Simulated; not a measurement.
# ZnGaBi2, a composed functional: a self-consistent calculation at fixed positions

Program: an electronic-structure code (development build), plane waves with its own PAW datasets. The cell is a known structure type with other elements put in, then strained and with its atoms displaced. It was generated, and needn't be a real material.

## Input

Lengths are in Å, energies in eV and positions fractional. Keys for the starting density, mixing and convergence are left out.

```yaml
crystal:
  lattice:
    - [-0.151219, 3.644959, 3.610192]
    - [3.651365, -0.175172, 3.634145]
    - [3.573299, 3.590847, -0.097107]
  atoms:
    - { symbol: Zn, position: [0.691477, 0.783408, 0.778165] }
    - { symbol: Ga, position: [0.511271, 0.509646, 0.483859] }
    - { symbol: Bi, position: [0.994415, 0.991973, 0.039774] }
    - { symbol: Bi, position: [0.270941, 0.231884, 0.27654] }
kpoints:
  mp_grid: { grid: [4, 4, 4], shift: [0.5, 0.0, 0.0] }
magnetization:
  spin_polarized: false
scf:
  occupations: { method: fermi_dirac, width: 0.1224 }
  lower_state_search: "off"
hamiltonian:
  pseudopotentials: { kind: paw }
  xc: { exchange: { slater: 0.84, rpbe: 0.16 }, correlation: pbe }
basis:
  ecutwfc: 420
```

## Result

- Free energy: -31032.2538 eV per cell, -7758.0634 eV per atom (its zero depends on the PAW datasets)
- Energy extrapolated to zero smearing: -31032.2007 eV per cell
- Valence electrons: 55
- k-points at the start of the run: 32
- Spin: not polarised

Electrons near each atom are the smooth valence density's integral over a sphere (radii in Å: Zn 1.40, Ga 1.40, Bi 1.40). The spheres may overlap, only waves up to 11 Å⁻¹ are summed, and the values aren't ionic charges.

| Atom | Electrons |
|---|---|
| Zn 1 | 10.97 |
| Ga 2 | 11.70 |
| Bi 3 | 12.79 |
| Bi 4 | 12.78 |

Long-wave Fourier components of the smooth valence density, as its integral over the cell times exp(-iG·r), in electrons:

| h k l | d, Å | Re | Im |
|---|---|---|---|
| 0 1 0 | 4.362 | 3.33 | 0.26 |
| 1 0 0 | 4.325 | -4.89 | -0.21 |
| 0 0 1 | 4.243 | -0.32 | -4.38 |
| 1 1 1 | 4.095 | 1.44 | -0.95 |
| 1 0 1 | 3.699 | 1.06 | -0.69 |
| 0 1 1 | 3.682 | 1.18 | 2.52 |
| 1 1 0 | 3.669 | 0.68 | -1.78 |
| 1 -1 0 | 2.695 | 28.7 | 2.43 |
| 0 1 -1 | 2.650 | 29.0 | 2.27 |
| 1 0 -1 | 2.627 | 28.0 | 4.71 |
| 1 2 1 | 2.571 | 28.6 | -3.68 |
| 2 1 1 | 2.562 | 27.9 | -1.07 |
| 1 1 2 | 2.531 | 27.3 | -5.64 |
| 1 -1 1 | 2.284 | -7.27 | -0.67 |

This state isn't known to be the ground state.
